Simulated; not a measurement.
# Tm2Si2O7, r2SCAN: a self-consistent calculation at fixed positions

Program: an electronic-structure code (development build), plane waves with its own PAW datasets. The cell is disordered. It was generated, and needn't be a real material.

## Input

Lengths are in Å, energies in eV and positions fractional. Keys for the starting density, mixing and convergence are left out.

```yaml
crystal:
  lattice:
    - [5.588784, 0.670743, -0.255048]
    - [-0.679528, 5.737011, 0.717209]
    - [-0.096532, -0.467751, 4.593704]
  atoms:
    - { symbol: Tm, position: [0.501616, 0.860799, 0.376526] }
    - { symbol: Tm, position: [0.515974, 0.367805, 0.982104] }
    - { symbol: Si, position: [0.806447, 0.966143, 0.904301] }
    - { symbol: Si, position: [0.008757, 0.319312, 0.836116] }
    - { symbol: O, position: [0.939484, 0.488455, 0.226383] }
    - { symbol: O, position: [0.174537, 0.187994, 0.386863] }
    - { symbol: O, position: [0.758095, 0.490098, 0.534744] }
    - { symbol: O, position: [0.249529, 0.707921, 0.786537] }
    - { symbol: O, position: [0.860204, 0.158115, 0.455245] }
    - { symbol: O, position: [0.181942, 0.003012, 0.834628] }
    - { symbol: O, position: [0.93873, 0.662725, 0.786499] }
kpoints:
  mp_grid: { grid: [3, 3, 4], shift: [0.0, 0.5, 0.5] }
magnetization:
  spin_polarized: false
scf:
  occupations: { method: fermi_dirac }
  lower_state_search: standard
hamiltonian:
  pseudopotentials: { kind: paw }
  xc: r2scan
basis:
  ecutwfc: 500
```

## Result

- Free energy: -31084.3225 eV per cell, -2825.8475 eV per atom (its zero depends on the PAW datasets)
- Energy extrapolated to zero smearing: -31083.9810 eV per cell
- Valence electrons: 96
- k-points at the start of the run: 18
- Spin: not polarised

Electrons near each atom are the smooth valence density's integral over a sphere (radii in Å: Tm 1.40, Si 1.40, O 0.95). The spheres may overlap, only waves up to 11 Å⁻¹ are summed, and the values aren't ionic charges.

| Atom | Electrons |
|---|---|
| Tm 1 | 20.70 |
| Tm 2 | 20.76 |
| Si 3 | 3.28 |
| Si 4 | 3.44 |
| O 5 | 5.42 |
| O 6 | 5.40 |
| O 7 | 5.49 |
| O 8 | 5.45 |
| O 9 | 5.45 |
| O 10 | 5.50 |
| O 11 | 5.52 |

Long-wave Fourier components of the smooth valence density, as its integral over the cell times exp(-iG·r), in electrons:

| h k l | d, Å | Re | Im |
|---|---|---|---|
| 0 1 0 | 5.820 | -3.75 | -1.97 |
| 1 0 0 | 5.618 | -17.5 | 2.92 |
| 0 0 1 | 4.603 | -0.09 | -2.30 |
| 1 -1 0 | 4.046 | -5.73 | -6.75 |
| 1 1 0 | 4.037 | 1.15 | -13.5 |
| 1 0 -1 | 3.704 | -10.7 | -15.9 |
| 0 1 1 | 3.655 | -18.1 | -19.8 |
| 0 1 -1 | 3.567 | -15.8 | -6.75 |
| 1 0 1 | 3.432 | -0.87 | 5.69 |
| 1 -1 -1 | 3.156 | -1.83 | -30.1 |
| 1 1 -1 | 3.095 | 30.6 | 10.1 |
| 1 1 1 | 2.979 | 4.39 | 40.0 |
| 1 -1 1 | 2.934 | 30.0 | -16.4 |
| 0 2 0 | 2.910 | -1.51 | 19.7 |

This state isn't known to be the ground state.
